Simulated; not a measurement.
# Pb4As6I2, a composed functional: a self-consistent calculation at fixed positions

Program: an electronic-structure code (development build), plane waves with its own PAW datasets. The cell is a known structure type with other elements put in, then strained and with its atoms displaced. It was generated, and needn't be a real material.

## Input

Lengths are in Å, energies in eV and positions fractional. Keys for the starting density, mixing and convergence are left out.

```yaml
crystal:
  lattice:
    - [4.304269, 4.900449, 0.025743]
    - [4.303867, -4.900096, -0.040071]
    - [1.512861, -0.053549, -8.019189]
  atoms:
    - { symbol: Pb, position: [0.394347, 0.131808, 0.728121] }
    - { symbol: Pb, position: [0.894515, 0.613018, 0.758075] }
    - { symbol: Pb, position: [0.586241, 0.884675, 0.266074] }
    - { symbol: Pb, position: [0.120593, 0.420839, 0.218937] }
    - { symbol: As, position: [0.212339, 0.069908, 0.075778] }
    - { symbol: As, position: [0.981058, 0.848663, 0.500842] }
    - { symbol: As, position: [0.86264, 0.944956, 0.987054] }
    - { symbol: As, position: [0.087919, 0.12381, 0.541268] }
    - { symbol: As, position: [0.796547, 0.258771, 0.741942] }
    - { symbol: As, position: [0.211173, 0.825821, 0.297699] }
    - { symbol: I, position: [0.342919, 0.643759, 0.752338] }
    - { symbol: I, position: [0.580658, 0.388116, 0.239616] }
kpoints:
  mp_grid: { grid: [3, 3, 3], shift: [0.0, 0.0, 0.0] }
magnetization:
  spin_polarized: false
scf:
  occupations: { method: fermi_dirac }
  lower_state_search: "off"
hamiltonian:
  pseudopotentials: { kind: paw }
  xc: { exchange: b88, correlation: lyp }
basis:
  ecutwfc: 420
```

## Result

- Free energy: -91992.0615 eV per cell, -7666.0051 eV per atom (its zero depends on the PAW datasets)
- Energy extrapolated to zero smearing: -91991.9690 eV per cell
- Valence electrons: 180
- k-points at the start of the run: 14
- Spin: not polarised

Electrons near each atom are the smooth valence density's integral over a sphere (radii in Å: Pb 1.40, As 1.40, I 1.40). The spheres may overlap, only waves up to 11 Å⁻¹ are summed, and the values aren't ionic charges.

| Atom | Electrons |
|---|---|
| Pb 1 | 12.08 |
| Pb 2 | 12.36 |
| Pb 3 | 12.16 |
| Pb 4 | 12.00 |
| As 5 | 14.24 |
| As 6 | 15.22 |
| As 7 | 13.95 |
| As 8 | 14.77 |
| As 9 | 14.23 |
| As 10 | 14.75 |
| I 11 | 15.14 |
| I 12 | 15.12 |

Long-wave Fourier components of the smooth valence density, as its integral over the cell times exp(-iG·r), in electrons:

| h k l | d, Å | Re | Im |
|---|---|---|---|
| 0 0 1 | 8.016 | -4.63 | -0.82 |
| 1 0 0 | 6.410 | 21.3 | -15.7 |
| 0 1 0 | 6.394 | 24.8 | 2.12 |
| 0 1 1 | 5.410 | 5.53 | -11.8 |
| 1 0 1 | 5.367 | -22.8 | 15.4 |
| 1 -1 0 | 4.900 | 9.11 | -16.1 |
| 1 0 -1 | 4.710 | 2.20 | -2.69 |
| 0 1 -1 | 4.669 | -6.56 | 0.36 |
| 1 1 0 | 4.228 | 20.0 | -2.16 |
| 1 -1 -1 | 4.206 | 2.83 | 15.0 |
| 1 -1 1 | 4.156 | -1.20 | -0.80 |
| 1 1 1 | 4.067 | -11.2 | 5.21 |
| 0 0 2 | 4.008 | -42.4 | -12.6 |
| 0 1 2 | 3.652 | 22.3 | -1.51 |

This state isn't known to be the ground state.
